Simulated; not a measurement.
# NaNH2, r2SCAN: a self-consistent calculation at fixed positions

Program: an electronic-structure code (development build), plane waves with its own PAW datasets. The cell is a known structure type with other elements put in, then strained and with its atoms displaced. It was generated, and needn't be a real material.

## Input

Lengths are in Å, energies in eV and positions fractional. Keys for the starting density, mixing and convergence are left out.

```yaml
crystal:
  lattice:
    - [-1.761166, 2.748069, 2.660262]
    - [3.515049, -0.001493, -0.00327]
    - [1.758829, 2.742703, -2.656252]
  atoms:
    - { symbol: Na, position: [0.578382, 0.998983, 0.589765] }
    - { symbol: "N", position: [0.077762, 0.996955, 0.072603] }
    - { symbol: H, position: [0.201811, 0.201595, 0.815632] }
    - { symbol: H, position: [0.811381, 0.800081, 0.194187] }
kpoints:
  mp_grid: { grid: [5, 6, 5], shift: [0.5, 0.5, 0.5] }
magnetization:
  spin_polarized: false
scf:
  occupations: { method: fermi_dirac }
  lower_state_search: "off"
hamiltonian:
  pseudopotentials: { kind: paw }
  xc: r2scan
basis:
  ecutwfc: 500
```

## Result

- Free energy: -1904.7229 eV per cell, -476.1807 eV per atom (its zero depends on the PAW datasets)
- Energy extrapolated to zero smearing: -1904.7216 eV per cell
- Valence electrons: 16
- k-points at the start of the run: 75
- Spin: not polarised

Electrons near each atom are the smooth valence density's integral over a sphere (radii in Å: Na 1.40, N 1.02, H 0.66). The spheres may overlap, only waves up to 11 Å⁻¹ are summed, and the values aren't ionic charges.

| Atom | Electrons |
|---|---|
| Na 1 | 8.16 |
| N 2 | 5.01 |
| H 3 | 0.85 |
| H 4 | 0.81 |

Long-wave Fourier components of the smooth valence density, as the integral over the cell of the density times exp(-iG·r), in electrons:

| h k l | d, Å | Re | Im |
|---|---|---|---|
| 1 0 0 | 3.821 | -2.10 | 1.31 |
| 0 0 1 | 3.816 | -1.74 | 1.88 |
| 1 -1 0 | 2.962 | -1.87 | 1.49 |
| 0 1 1 | 2.959 | -1.57 | 2.04 |
| 1 -1 -1 | 2.934 | 10.4 | 0.25 |
| 0 1 0 | 2.929 | 10.4 | 0.11 |
| 1 0 1 | 2.745 | 5.91 | -8.18 |
| 1 0 -1 | 2.657 | 8.82 | 0.36 |
| 2 -1 0 | 2.006 | 4.27 | -6.20 |
| 1 1 1 | 2.003 | 4.04 | -6.28 |
| 0 1 2 | 2.003 | 3.87 | -6.41 |
| 1 -1 1 | 2.003 | 3.97 | -6.35 |
| 2 -1 -1 | 1.980 | -3.65 | 1.17 |
| 1 -1 -2 | 1.978 | -2.96 | -2.34 |

This state isn't known to be the ground state.
